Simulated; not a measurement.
# HgBa2, revPBE: a self-consistent calculation at fixed positions

Program: an electronic-structure code (development build), plane waves with its own PAW datasets. The cell is a known structure type with other elements put in, at an estimated volume. It was generated, and needn't be a real material.

## Input

Lengths are in Å, energies in eV and positions fractional. Keys for the starting density, mixing and convergence are left out.

```yaml
crystal:
  lattice:
    - [0.0, 4.284272, 0.0]
    - [4.284272, 0.0, 0.0]
    - [2.142136, 2.142136, -7.621832]
  atoms:
    - { symbol: Hg, position: [0.0, 0.0, 0.0] }
    - { symbol: Ba, position: [0.37, 0.37, 0.26] }
    - { symbol: Ba, position: [0.63, 0.63, 0.74] }
kpoints:
  mp_grid: { grid: [5, 5, 3], shift: [0.5, 0.5, 0.0] }
magnetization:
  spin_polarized: false
scf:
  occupations: { method: fermi_dirac }
  lower_state_search: "off"
hamiltonian:
  pseudopotentials: { kind: paw }
  xc: revpbe
basis:
  ecutwfc: 420
```

## Result

- Free energy: -25737.8401 eV per cell, -8579.2800 eV per atom (its zero depends on the PAW datasets)
- Energy extrapolated to zero smearing: -25737.7821 eV per cell
- Valence electrons: 40
- k-points at the start of the run: 24
- Spin: not polarised

Electrons near each atom are the smooth valence density's integral over a sphere (radii in Å: Hg 1.40, Ba 1.40). The spheres may overlap, only waves up to 11 Å⁻¹ are summed, and the values aren't ionic charges.

| Atom | Electrons |
|---|---|
| Hg 1 | 18.57 |
| Ba 2 | 7.35 |
| Ba 3 | 7.35 |

Long-wave Fourier components of the smooth valence density, as its integral over the cell times exp(-iG·r), in electrons:

| h k l | d, Å | Re | Im |
|---|---|---|---|
| 0 0 1 | 7.622 | 17.5 | 0.00 |
| 0 1 0 | 4.125 | 8.19 | 0.00 |
| 0 1 1 | 4.125 | 8.19 | 0.00 |
| 1 0 0 | 4.125 | 8.19 | 0.00 |
| 1 0 1 | 4.125 | 8.19 | 0.00 |
| 0 0 2 | 3.811 | 5.18 | 0.00 |
| 0 1 2 | 3.275 | 19.4 | 0.00 |
| 0 1 -1 | 3.275 | 19.4 | 0.00 |
| 1 0 2 | 3.275 | 19.4 | 0.00 |
| 1 0 -1 | 3.275 | 19.4 | 0.00 |
| 1 1 1 | 3.029 | 19.6 | 0.00 |
| 1 -1 0 | 3.029 | 19.6 | 0.00 |
| 1 1 0 | 2.815 | 11.3 | 0.00 |
| 1 1 2 | 2.815 | 11.3 | 0.00 |

This state isn't known to be the ground state.
